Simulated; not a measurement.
# CuAl17N18, PBE +U: a self-consistent calculation at fixed positions

Program: an electronic-structure code (development build), plane waves with its own PAW datasets. The cell is a crystal's, with a point defect. It was generated, and needn't be a real material.

## Input

Lengths are in Å, energies in eV and positions fractional. Keys for the starting density, mixing and convergence are left out.

```yaml
crystal:
  lattice:
    - [9.39496523, 0.0, 0.0]
    - [-4.69748262, 8.13627856, 0.0]
    - [0.0, 0.0, 5.05762295]
  atoms:
    - { symbol: Cu, position: [0.111111111, 0.888888889, 0.0], spin: 2.0 }
    - { symbol: Al, position: [0.111111111, 0.222222222, 0.0] }
    - { symbol: Al, position: [0.111111111, 0.555555556, 0.0] }
    - { symbol: Al, position: [0.444444444, 0.888888889, 0.0] }
    - { symbol: Al, position: [0.444444444, 0.222222222, 0.0] }
    - { symbol: Al, position: [0.444444444, 0.555555556, 0.0] }
    - { symbol: Al, position: [0.777777778, 0.888888889, 0.0] }
    - { symbol: Al, position: [0.777777778, 0.222222222, 0.0] }
    - { symbol: Al, position: [0.777777778, 0.555555556, 0.0] }
    - { symbol: Al, position: [0.222222222, 0.777777778, 0.5] }
    - { symbol: Al, position: [0.222222222, 0.111111111, 0.5] }
    - { symbol: Al, position: [0.222222222, 0.444444444, 0.5] }
    - { symbol: Al, position: [0.555555556, 0.777777778, 0.5] }
    - { symbol: Al, position: [0.555555556, 0.111111111, 0.5] }
    - { symbol: Al, position: [0.555555556, 0.444444444, 0.5] }
    - { symbol: Al, position: [0.888888889, 0.777777778, 0.5] }
    - { symbol: Al, position: [0.888888889, 0.111111111, 0.5] }
    - { symbol: Al, position: [0.888888889, 0.444444444, 0.5] }
    - { symbol: "N", position: [0.111111111, 0.888888889, 0.379] }
    - { symbol: "N", position: [0.111111111, 0.222222222, 0.379] }
    - { symbol: "N", position: [0.111111111, 0.555555556, 0.379] }
    - { symbol: "N", position: [0.444444444, 0.888888889, 0.379] }
    - { symbol: "N", position: [0.444444444, 0.222222222, 0.379] }
    - { symbol: "N", position: [0.444444444, 0.555555556, 0.379] }
    - { symbol: "N", position: [0.777777778, 0.888888889, 0.379] }
    - { symbol: "N", position: [0.777777778, 0.222222222, 0.379] }
    - { symbol: "N", position: [0.777777778, 0.555555556, 0.379] }
    - { symbol: "N", position: [0.222222222, 0.777777778, 0.879] }
    - { symbol: "N", position: [0.222222222, 0.111111111, 0.879] }
    - { symbol: "N", position: [0.222222222, 0.444444444, 0.879] }
    - { symbol: "N", position: [0.555555556, 0.777777778, 0.879] }
    - { symbol: "N", position: [0.555555556, 0.111111111, 0.879] }
    - { symbol: "N", position: [0.555555556, 0.444444444, 0.879] }
    - { symbol: "N", position: [0.888888889, 0.777777778, 0.879] }
    - { symbol: "N", position: [0.888888889, 0.111111111, 0.879] }
    - { symbol: "N", position: [0.888888889, 0.444444444, 0.879] }
kpoints:
  mp_grid: { grid: [3, 3, 4], shift: [0.0, 0.0, 0.0] }
magnetization:
  spin_polarized: true
scf:
  occupations: { method: fermi_dirac, width: 0.0214 }
hamiltonian:
  pseudopotentials: { kind: paw }
  xc: pbe
  hubbard:
    projectors: all-electron-ortho-atomic
    sites: [{ species: Cu, l: d, u_eff: 6.2 }]
basis:
  ecutwfc: 420
```

## Result

- Free energy: -22716.3484 eV per cell, -631.0097 eV per atom (its zero depends on the PAW datasets)
- Energy extrapolated to zero smearing: -22716.3462 eV per cell
- Valence electrons: 160
- k-points at the start of the run: 19 (the crystal's symmetry wasn't imposed)
- Spin: collinear
- Total spin moment of the cell: about 2.0 μB

Electrons near each atom are the smooth valence density's integral over a sphere (radii in Å: Cu 1.40, Al 1.40, N 1.02). The spheres may overlap, only waves up to 11 Å⁻¹ are summed, and the values aren't ionic charges. The spin moments are the program's own, from other spheres that don't overlap.

| Atom | Electrons | Spin moment, μB |
|---|---|---|
| Cu 1 | 19.52 | 0.57 |
| Al 2 | 3.31 | 0.00 |
| Al 3 | 3.31 | 0.00 |
| Al 4 | 3.31 | 0.00 |
| Al 5 | 3.31 | 0.00 |
| Al 6 | 3.30 | 0.00 |
| Al 7 | 3.31 | 0.00 |
| Al 8 | 3.30 | 0.00 |
| Al 9 | 3.31 | 0.00 |
| Al 10 | 3.31 | 0.00 |
| Al 11 | 3.31 | 0.00 |
| Al 12 | 3.31 | 0.00 |
| Al 13 | 3.31 | 0.00 |
| Al 14 | 3.30 | 0.00 |
| Al 15 | 3.31 | 0.00 |
| Al 16 | 3.31 | 0.00 |
| Al 17 | 3.31 | 0.00 |
| Al 18 | 3.30 | 0.00 |
| N 19 | 5.05 | 0.25 |
| N 20 | 5.14 | 0.01 |
| N 21 | 5.14 | 0.01 |
| N 22 | 5.14 | 0.01 |
| N 23 | 5.14 | 0.01 |
| N 24 | 5.15 | 0.00 |
| N 25 | 5.14 | 0.01 |
| N 26 | 5.14 | 0.00 |
| N 27 | 5.14 | 0.01 |
| N 28 | 5.06 | 0.21 |
| N 29 | 5.06 | 0.21 |
| N 30 | 5.14 | 0.03 |
| N 31 | 5.14 | 0.03 |
| N 32 | 5.14 | 0.00 |
| N 33 | 5.14 | 0.03 |
| N 34 | 5.06 | 0.21 |
| N 35 | 5.14 | 0.00 |
| N 36 | 5.14 | 0.00 |

Eigenvalues of the Hubbard occupation matrices (spin up; spin down):

- Cu 1 3d: 0.99 0.99 0.99 1.00 1.00; 0.66 0.89 0.89 1.00 1.00

Long-wave Fourier components of the smooth valence density, as its integral over the cell times exp(-iG·r), in electrons:

| h k l | d, Å | Re | Im |
|---|---|---|---|
| 0 1 0 | 8.136 | 12.1 | 10.1 |
| 1 -1 0 | 8.136 | 2.73 | -15.5 |
| 1 0 0 | 8.136 | 12.1 | -10.1 |
| 0 0 1 | 5.058 | 15.4 | -0.03 |
| 1 -2 0 | 4.697 | -7.62 | -13.2 |
| 1 1 0 | 4.697 | 15.2 | 0.00 |
| 2 -1 0 | 4.697 | -7.62 | -13.2 |
| 0 1 1 | 4.295 | 11.6 | 9.71 |
| 0 1 -1 | 4.295 | 11.6 | 9.72 |
| 1 -1 1 | 4.295 | 2.60 | -14.9 |
| 1 -1 -1 | 4.295 | 2.63 | -14.9 |
| 1 0 1 | 4.295 | 11.6 | -9.72 |
| 1 0 -1 | 4.295 | 11.6 | -9.71 |
| 0 2 0 | 4.068 | 2.64 | 14.7 |

This state isn't known to be the ground state.
